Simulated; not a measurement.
# Se2Sn2Al2, r2SCAN: a self-consistent calculation at fixed positions

Program: an electronic-structure code (development build), plane waves with its own PAW datasets. The cell is a known structure type with other elements put in, at an estimated volume. It was generated, and needn't be a real material.

## Input

Lengths are in Å, energies in eV and positions fractional. Keys for the starting density, mixing and convergence are left out.

```yaml
crystal:
  lattice:
    - [4.257565, 0.0, 0.0]
    - [2.128782, -5.487899, 0.0]
    - [0.0, 0.0, -6.084047]
  atoms:
    - { symbol: Se, position: [0.3058, 0.3884, 0.75] }
    - { symbol: Se, position: [0.6942, 0.6116, 0.25] }
    - { symbol: Sn, position: [0.5992, 0.8016, 0.75] }
    - { symbol: Sn, position: [0.4008, 0.1984, 0.25] }
    - { symbol: Al, position: [0.0, 0.0, 0.0] }
    - { symbol: Al, position: [0.0, 0.0, 0.5] }
kpoints:
  mp_grid: { grid: [5, 4, 3], shift: [0.5, 0.5, 0.0] }
magnetization:
  spin_polarized: false
scf:
  occupations: { method: methfessel_paxton, width: 0.1111 }
  lower_state_search: "off"
hamiltonian:
  pseudopotentials: { kind: paw }
  xc: r2scan
basis:
  ecutwfc: 500
```

## Result

- Free energy: -24112.9433 eV per cell, -4018.8239 eV per atom (its zero depends on the PAW datasets)
- Energy extrapolated to zero smearing: -24112.9425 eV per cell
- Valence electrons: 66
- k-points at the start of the run: 20
- Spin: not polarised

Electrons near each atom are the smooth valence density's integral over a sphere (radii in Å: Se 1.40, Sn 1.40, Al 1.40). The spheres may overlap, only waves up to 11 Å⁻¹ are summed, and the values aren't ionic charges.

| Atom | Electrons |
|---|---|
| Se 1 | 14.86 |
| Se 2 | 14.86 |
| Sn 3 | 12.17 |
| Sn 4 | 12.17 |
| Al 5 | 1.87 |
| Al 6 | 1.87 |

Long-wave Fourier components of the smooth valence density, as its integral over the cell times exp(-iG·r), in electrons:

| h k l | d, Å | Re | Im |
|---|---|---|---|
| 0 1 0 | 5.488 | -10.6 | 0.00 |
| 0 1 1 | 4.075 | -2.58 | 0.00 |
| 0 1 -1 | 4.075 | 2.58 | 0.00 |
| 1 0 0 | 3.969 | -22.6 | 0.00 |
| 1 1 0 | 3.969 | -22.6 | 0.00 |
| 1 0 1 | 3.324 | 11.6 | 0.00 |
| 1 0 -1 | 3.324 | -11.6 | 0.00 |
| 1 1 1 | 3.324 | -11.6 | 0.00 |
| 1 1 -1 | 3.324 | 11.6 | 0.00 |
| 0 0 2 | 3.042 | -37.5 | 0.00 |
| 1 2 0 | 2.775 | 22.9 | 0.00 |
| 1 -1 0 | 2.775 | 22.9 | 0.00 |
| 0 2 0 | 2.744 | -7.77 | 0.00 |
| 0 1 2 | 2.661 | 10.9 | 0.00 |

This state isn't known to be the ground state.
